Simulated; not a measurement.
# CNi, a composed functional: a self-consistent calculation at fixed positions

Program: an electronic-structure code (development build), plane waves with its own PAW datasets. The cell is a known structure type with other elements put in, at an estimated volume. It was generated, and needn't be a real material.

## Input

Lengths are in Å, energies in eV and positions fractional. Keys for the starting density, mixing and convergence are left out.

```yaml
crystal:
  lattice:
    - [0.0, 2.116425, 2.116425]
    - [2.116425, 0.0, 2.116425]
    - [2.116425, 2.116425, 0.0]
  atoms:
    - { symbol: C, position: [0.0, 0.0, 0.0], spin: 0.0 }
    - { symbol: Ni, position: [0.5, 0.5, 0.5], spin: 2.0 }
kpoints:
  mp_grid: { grid: [7, 7, 7], shift: [0, 0, 0] }
magnetization:
  spin_polarized: true
scf:
  occupations: { method: fermi_dirac, width: 0.0138 }
hamiltonian:
  pseudopotentials: { kind: paw }
  xc:
    exchange: pbe
    correlation: pbe
    exx: [{ coeff: 0.264, omega: 0.836 }, { coeff: 0.073 }]
basis:
  ecutwfc: 420
```

## Result

- Free energy: -6086.2968 eV per cell, -3043.1484 eV per atom (its zero depends on the PAW datasets)
- Energy extrapolated to zero smearing: -6086.2968 eV per cell
- Valence electrons: 22
- k-points at the start of the run: 20
- Spin: collinear
- Total spin moment of the cell: about 0.3 μB

Electrons near each atom are the smooth valence density's integral over a sphere (radii in Å: C 1.06, Ni 1.38). The spheres may overlap, only waves up to 11 Å⁻¹ are summed, and the values aren't ionic charges. The spin moments are the program's own, from other spheres that don't overlap.

| Atom | Electrons | Spin moment, μB |
|---|---|---|
| C 1 | 3.59 | -0.19 |
| Ni 2 | 17.95 | 0.55 |

Long-wave Fourier components of the smooth valence density, as its integral over the cell times exp(-iG·r), in electrons:

| h k l | d, Å | Re | Im |
|---|---|---|---|
| 0 0 1 | 2.444 | -10.4 | 0.00 |
| 0 1 0 | 2.444 | -10.4 | 0.00 |
| 1 0 0 | 2.444 | -10.4 | 0.00 |
| 1 1 1 | 2.444 | -10.4 | 0.00 |
| 0 1 1 | 2.116 | 12.2 | 0.00 |
| 1 0 1 | 2.116 | 12.2 | 0.00 |
| 1 1 0 | 2.116 | 12.2 | 0.00 |
| 0 1 -1 | 1.496 | 8.22 | 0.00 |
| 1 0 -1 | 1.496 | 8.22 | 0.00 |
| 1 1 2 | 1.496 | 8.22 | 0.00 |
| 1 2 1 | 1.496 | 8.22 | 0.00 |
| 1 -1 0 | 1.496 | 8.22 | 0.00 |
| 2 1 1 | 1.496 | 8.22 | 0.00 |
| 0 1 2 | 1.276 | -6.07 | 0.00 |

This state isn't known to be the ground state.
